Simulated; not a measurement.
# CHf, a composed functional: a self-consistent calculation at fixed positions

Program: an electronic-structure code (development build), plane waves with its own PAW datasets. The cell is a known structure type with other elements put in, at an estimated volume. It was generated, and needn't be a real material.

## Input

Lengths are in Å, energies in eV and positions fractional. Keys for the starting density, mixing and convergence are left out.

```yaml
crystal:
  lattice:
    - [0.0, 2.471951, 2.471951]
    - [2.471951, 0.0, 2.471951]
    - [2.471951, 2.471951, 0.0]
  atoms:
    - { symbol: C, position: [0.0, 0.0, 0.0] }
    - { symbol: Hf, position: [0.5, 0.5, 0.5] }
kpoints:
  mp_grid: { grid: [6, 6, 6], shift: [0.0, 0.0, 0.0] }
magnetization:
  spin_polarized: false
scf:
  occupations: { method: fermi_dirac }
  lower_state_search: "off"
hamiltonian:
  pseudopotentials: { kind: paw }
  xc: { exchange: pbe, correlation: none }
basis:
  ecutwfc: 420
```

## Result

- Free energy: -15850.1288 eV per cell, -7925.0644 eV per atom (its zero depends on the PAW datasets)
- Energy extrapolated to zero smearing: -15850.1222 eV per cell
- Valence electrons: 30
- k-points at the start of the run: 16
- Spin: not polarised

Electrons near each atom are the smooth valence density's integral over a sphere (radii in Å: C 1.06, Hf 1.40). The spheres may overlap, only waves up to 11 Å⁻¹ are summed, and the values aren't ionic charges.

| Atom | Electrons |
|---|---|
| C 1 | 3.70 |
| Hf 2 | 23.83 |

Long-wave Fourier components of the smooth valence density, as its integral over the cell times exp(-iG·r), in electrons:

| h k l | d, Å | Re | Im |
|---|---|---|---|
| 0 0 1 | 2.854 | -14.4 | 0.00 |
| 0 1 0 | 2.854 | -14.4 | 0.00 |
| 1 0 0 | 2.854 | -14.4 | 0.00 |
| 1 1 1 | 2.854 | -14.4 | 0.00 |
| 0 1 1 | 2.472 | 16.9 | 0.00 |
| 1 0 1 | 2.472 | 16.9 | 0.00 |
| 1 1 0 | 2.472 | 16.9 | 0.00 |
| 0 1 -1 | 1.748 | 10.9 | 0.00 |
| 1 0 -1 | 1.748 | 10.9 | 0.00 |
| 1 1 2 | 1.748 | 10.9 | 0.00 |
| 1 2 1 | 1.748 | 10.9 | 0.00 |
| 1 -1 0 | 1.748 | 10.9 | 0.00 |
| 2 1 1 | 1.748 | 10.9 | 0.00 |
| 0 1 2 | 1.491 | -7.38 | 0.00 |

This state isn't known to be the ground state.
